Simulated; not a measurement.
# Tb2Te2, r2SCAN: a self-consistent calculation at fixed positions

Program: an electronic-structure code (development build), plane waves with its own PAW datasets. The cell matches entry 1527629 of the Crystallography Open Database, at 0.963 times its volume per atom.

## Input

Lengths are in Å, energies in eV and positions fractional. Keys for the starting density, mixing and convergence are left out.

```yaml
crystal:
  lattice:
    - [3.03043815, 3.03043815, 6.0608763]
    - [-3.03043815, 3.03043815, 0.0]
    - [3.03043815, 3.03043815, 0.0]
  atoms:
    - { symbol: Tb, position: [0.0, 0.0, 0.0], spin: 6.0 }
    - { symbol: Tb, position: [0.5, 0.5, 0.0], spin: -6.0 }
    - { symbol: Te, position: [0.0, 0.5, 0.5] }
    - { symbol: Te, position: [0.5, 0.0, 0.5] }
kpoints:
  mp_grid: { grid: [3, 4, 5], shift: [0.5, 0.0, 0.5] }
magnetization:
  spin_polarized: true
scf:
  occupations: { method: gaussian, width: 0.0905 }
hamiltonian:
  pseudopotentials: { kind: paw }
  xc: r2scan
basis:
  ecutwfc: 500
```

## Result

- Free energy: -33909.7998 eV per cell, -8477.4499 eV per atom (its zero depends on the PAW datasets)
- Energy extrapolated to zero smearing: -33909.7837 eV per cell
- Valence electrons: 70
- k-points at the start of the run: 31 (the crystal's symmetry wasn't imposed)
- Spin: collinear
- Total spin moment of the cell: about 0.0 μB

Electrons near each atom are the smooth valence density's integral over a sphere (radii in Å: Tb 1.40, Te 1.40). The spheres may overlap, only waves up to 11 Å⁻¹ are summed, and the values aren't ionic charges. The spin moments are the program's own, from other spheres that don't overlap.

| Atom | Electrons | Spin moment, μB |
|---|---|---|
| Tb 1 | 16.82 | 5.75 |
| Tb 2 | 16.82 | -5.75 |
| Te 3 | 14.38 | -0.02 |
| Te 4 | 14.38 | 0.01 |

Long-wave Fourier components of the smooth valence density, as its integral over the cell times exp(-iG·r), in electrons:

| h k l | d, Å | Re | Im |
|---|---|---|---|
| 1 1 0 | 3.499 | 4.36 | 0.00 |
| 0 0 1 | 3.499 | 4.34 | 0.00 |
| 2 0 1 | 3.499 | 4.35 | 0.00 |
| 1 -1 0 | 3.499 | 4.36 | 0.00 |
| 1 1 1 | 3.030 | 42.3 | 0.00 |
| 1 -1 1 | 3.030 | 42.3 | 0.00 |
| 2 0 0 | 3.030 | 42.3 | 0.00 |
| 0 2 0 | 2.143 | 29.8 | 0.00 |
| 1 1 -1 | 2.143 | 29.8 | 0.00 |
| 1 -1 -1 | 2.143 | 29.8 | 0.00 |
| 2 0 2 | 2.143 | 29.8 | 0.00 |
| 3 1 1 | 2.143 | 29.8 | 0.00 |
| 3 -1 1 | 2.143 | 29.8 | 0.00 |
| 0 2 1 | 1.827 | 3.10 | 0.00 |

This state isn't known to be the ground state. An open f shell has many self-consistent states, and a run often ends in a higher one.
